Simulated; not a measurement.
# Pr3F9, a composed functional: a self-consistent calculation at fixed positions

Program: an electronic-structure code (development build), plane waves with its own PAW datasets. The cell is a known structure type with other elements put in, at an estimated volume. It was generated, and needn't be a real material. It carries a charge of +2 e.

## Input

Lengths are in Å, energies in eV and positions fractional. Keys for the starting density, mixing and convergence are left out.

```yaml
crystal:
  lattice:
    - [5.801928, 0.0, 0.0]
    - [0.0, 5.801928, 0.0]
    - [0.0, 0.0, 5.801928]
  atoms:
    - { symbol: Pr, position: [0.5, 0.5, 0.0] }
    - { symbol: Pr, position: [0.0, 0.5, 0.5] }
    - { symbol: Pr, position: [0.5, 0.0, 0.5] }
    - { symbol: F, position: [0.5, 0.5, 0.5] }
    - { symbol: F, position: [0.25, 0.25, 0.25] }
    - { symbol: F, position: [0.75, 0.25, 0.25] }
    - { symbol: F, position: [0.75, 0.75, 0.25] }
    - { symbol: F, position: [0.25, 0.75, 0.25] }
    - { symbol: F, position: [0.25, 0.75, 0.75] }
    - { symbol: F, position: [0.75, 0.75, 0.75] }
    - { symbol: F, position: [0.75, 0.25, 0.75] }
    - { symbol: F, position: [0.25, 0.25, 0.75] }
kpoints:
  mp_grid: { grid: [3, 3, 3], shift: [0.5, 0.5, 0.5] }
magnetization:
  spin_polarized: false
scf:
  occupations: { method: gaussian, width: 0.1759 }
hamiltonian:
  pseudopotentials: { kind: paw }
  xc: { exchange: r2scan, correlation: pbe }
total_charge: 2
basis:
  ecutwfc: 500
```

## Result

- Free energy: -28161.3055 eV per cell, -2346.7755 eV per atom (its zero depends on the PAW datasets)
- Energy extrapolated to zero smearing: -28161.0621 eV per cell
- Valence electrons: 100
- k-points at the start of the run: 14 (the crystal's symmetry wasn't imposed)
- Spin: not polarised

Electrons near each atom are the smooth valence density's integral over a sphere (radii in Å: Pr 1.40, F 0.96). The spheres may overlap, only waves up to 11 Å⁻¹ are summed, and the values aren't ionic charges.

| Atom | Electrons |
|---|---|
| Pr 1 | 9.83 |
| Pr 2 | 9.83 |
| Pr 3 | 9.83 |
| F 4 | 6.65 |
| F 5 | 6.67 |
| F 6 | 6.67 |
| F 7 | 6.67 |
| F 8 | 6.67 |
| F 9 | 6.67 |
| F 10 | 6.67 |
| F 11 | 6.67 |
| F 12 | 6.67 |

Long-wave Fourier components of the smooth valence density, as the integral over the cell of the density times exp(-iG·r), in electrons:

| h k l | d, Å | Re | Im |
|---|---|---|---|
| 0 0 1 | 5.802 | -16.1 | 0.00 |
| 0 1 0 | 5.802 | -16.1 | 0.00 |
| 1 0 0 | 5.802 | -16.1 | 0.00 |
| 0 1 1 | 4.103 | -1.07 | 0.00 |
| 0 1 -1 | 4.103 | -1.07 | 0.00 |
| 1 0 1 | 4.103 | -1.08 | 0.00 |
| 1 0 -1 | 4.103 | -1.08 | 0.00 |
| 1 1 0 | 4.103 | -1.07 | 0.00 |
| 1 -1 0 | 4.103 | -1.07 | 0.00 |
| 1 1 1 | 3.350 | 12.9 | 0.00 |
| 1 1 -1 | 3.350 | 12.9 | 0.00 |
| 1 -1 1 | 3.350 | 12.9 | 0.00 |
| 1 -1 -1 | 3.350 | 12.9 | 0.00 |
| 0 0 2 | 2.901 | -22.4 | 0.00 |

This state isn't known to be the ground state. Spin polarisation was switched off, and a magnetic state may lie much lower.
